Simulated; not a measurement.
# Sr4Hg4, PBE: a self-consistent calculation at fixed positions

Program: an electronic-structure code (development build), plane waves with its own PAW datasets. The cell is strained, with displaced atoms. It was generated, and needn't be a real material.

## Input

Lengths are in Å, energies in eV and positions fractional. Keys for the starting density, mixing and convergence are left out.

```yaml
crystal:
  lattice:
    - [7.556188, 3.899184, 0.080698]
    - [0.070808, 7.656752, 0.119157]
    - [0.01056, 0.059578, 3.951653]
  atoms:
    - { symbol: Sr, position: [0.254655, 0.141308, 0.507712] }
    - { symbol: Sr, position: [0.250459, 0.615701, 0.474348] }
    - { symbol: Sr, position: [0.746822, 0.392709, 0.47234] }
    - { symbol: Sr, position: [0.739209, 0.885409, 0.529942] }
    - { symbol: Hg, position: [0.996301, 0.007128, 0.996637] }
    - { symbol: Hg, position: [0.018779, 0.477704, 0.952239] }
    - { symbol: Hg, position: [0.521929, 0.237004, 0.056374] }
    - { symbol: Hg, position: [0.493936, 0.739309, 0.001988] }
kpoints:
  mp_grid: { grid: [3, 3, 5], shift: [0.0, 0.0, 0.5] }
magnetization:
  spin_polarized: false
scf:
  occupations: { method: fermi_dirac }
  lower_state_search: "off"
hamiltonian:
  pseudopotentials: { kind: paw }
  xc: pbe
basis:
  ecutwfc: 420
```

## Result

- Free energy: -69434.2286 eV per cell, -8679.2786 eV per atom (its zero depends on the PAW datasets)
- Energy extrapolated to zero smearing: -69434.1429 eV per cell
- Valence electrons: 120
- k-points at the start of the run: 23
- Spin: not polarised

Electrons near each atom are the smooth valence density's integral over a sphere (radii in Å: Sr 1.40, Hg 1.40). The spheres may overlap, only waves up to 11 Å⁻¹ are summed, and the values aren't ionic charges.

| Atom | Electrons |
|---|---|
| Sr 1 | 8.10 |
| Sr 2 | 8.08 |
| Sr 3 | 8.09 |
| Sr 4 | 8.08 |
| Hg 5 | 18.60 |
| Hg 6 | 18.66 |
| Hg 7 | 18.67 |
| Hg 8 | 18.64 |

Long-wave Fourier components of the smooth valence density, as its integral over the cell times exp(-iG·r), in electrons:

| h k l | d, Å | Re | Im |
|---|---|---|---|
| 1 0 0 | 7.520 | -0.98 | 0.07 |
| 1 1 0 | 6.872 | 1.30 | -0.10 |
| 0 1 0 | 6.770 | -0.79 | -3.96 |
| 2 1 0 | 4.230 | -3.51 | 1.94 |
| 1 -1 0 | 4.158 | -1.86 | 5.98 |
| 0 0 1 | 3.950 | 34.8 | -1.25 |
| 1 2 0 | 3.826 | 35.6 | 6.62 |
| 2 0 0 | 3.760 | 34.6 | -6.30 |
| 1 0 1 | 3.504 | 1.40 | 9.53 |
| 1 0 -1 | 3.490 | 0.46 | -9.24 |
| 1 1 1 | 3.470 | 8.04 | -7.96 |
| 0 1 1 | 3.449 | -2.90 | -3.02 |
| 2 2 0 | 3.436 | 0.22 | -1.47 |
| 0 2 0 | 3.385 | 1.11 | -1.54 |

This state isn't known to be the ground state.
